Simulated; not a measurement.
# Sc10Pb6, PBE: a self-consistent calculation at fixed positions

Program: an electronic-structure code (development build), plane waves with its own PAW datasets. The cell matches entry 2310215 of the Crystallography Open Database, at 1.039 times its volume per atom.

## Input

Lengths are in Å, energies in eV and positions fractional. Keys for the starting density, mixing and convergence are left out.

```yaml
crystal:
  lattice:
    - [8.575439, 0.0, 0.0]
    - [-4.287719, 7.426551, 0.0]
    - [0.0, 0.0, 6.236867]
  atoms:
    - { symbol: Sc, position: [0.3333, 0.6667, 0.0] }
    - { symbol: Sc, position: [0.6666, 0.3333, 0.5] }
    - { symbol: Sc, position: [0.6667, 0.3333, 0.0] }
    - { symbol: Sc, position: [0.3334, 0.6667, 0.5] }
    - { symbol: Pb, position: [0.606, 0.0, 0.25] }
    - { symbol: Pb, position: [0.606, 0.606, 0.75] }
    - { symbol: Pb, position: [0.0, 0.606, 0.25] }
    - { symbol: Pb, position: [0.394, 0.0, 0.75] }
    - { symbol: Pb, position: [0.394, 0.394, 0.25] }
    - { symbol: Pb, position: [0.0, 0.394, 0.75] }
    - { symbol: Sc, position: [0.24, 0.0, 0.25] }
    - { symbol: Sc, position: [0.24, 0.24, 0.75] }
    - { symbol: Sc, position: [0.0, 0.24, 0.25] }
    - { symbol: Sc, position: [0.76, 0.0, 0.75] }
    - { symbol: Sc, position: [0.76, 0.76, 0.25] }
    - { symbol: Sc, position: [0.0, 0.76, 0.75] }
kpoints:
  mp_grid: { grid: [3, 3, 3], shift: [0.0, 0.0, 0.0] }
magnetization:
  spin_polarized: false
scf:
  occupations: { method: fermi_dirac }
  lower_state_search: "off"
hamiltonian:
  pseudopotentials: { kind: paw }
  xc: pbe
basis:
  ecutwfc: 420
```

## Result

- Free energy: -92804.2807 eV per cell, -5800.2675 eV per atom (its zero depends on the PAW datasets)
- Energy extrapolated to zero smearing: -92804.0703 eV per cell
- Valence electrons: 194
- k-points at the start of the run: 10
- Spin: not polarised

Electrons near each atom are the smooth valence density's integral over a sphere (radii in Å: Sc 1.40, Pb 1.40). The spheres may overlap, only waves up to 11 Å⁻¹ are summed, and the values aren't ionic charges.

| Atom | Electrons |
|---|---|
| Sc 1 | 9.51 |
| Sc 2 | 9.51 |
| Sc 3 | 9.51 |
| Sc 4 | 9.51 |
| Pb 5 | 12.27 |
| Pb 6 | 12.27 |
| Pb 7 | 12.27 |
| Pb 8 | 12.27 |
| Pb 9 | 12.27 |
| Pb 10 | 12.27 |
| Sc 11 | 9.37 |
| Sc 12 | 9.37 |
| Sc 13 | 9.37 |
| Sc 14 | 9.37 |
| Sc 15 | 9.37 |
| Sc 16 | 9.37 |

Long-wave Fourier components of the smooth valence density, as its integral over the cell times exp(-iG·r), in electrons:

| h k l | d, Å | Re | Im |
|---|---|---|---|
| 0 1 0 | 7.427 | -11.8 | 0.00 |
| 1 -1 0 | 7.426 | -11.8 | 0.00 |
| 1 0 0 | 7.426 | -11.8 | 0.00 |
| 1 1 0 | 4.288 | -8.48 | 0.00 |
| 1 -2 0 | 4.288 | -8.48 | 0.00 |
| 2 -1 0 | 4.288 | -8.48 | 0.00 |
| 0 2 0 | 3.713 | -2.40 | 0.00 |
| 2 -2 0 | 3.713 | -2.38 | 0.00 |
| 2 0 0 | 3.713 | -2.38 | 0.00 |
| 1 1 1 | 3.533 | 12.1 | 0.00 |
| 1 1 -1 | 3.533 | -12.1 | 0.00 |
| 1 -2 1 | 3.533 | 12.1 | 0.00 |
| 1 -2 -1 | 3.533 | -12.1 | 0.00 |
| 2 -1 1 | 3.533 | -12.1 | 0.00 |

This state isn't known to be the ground state.
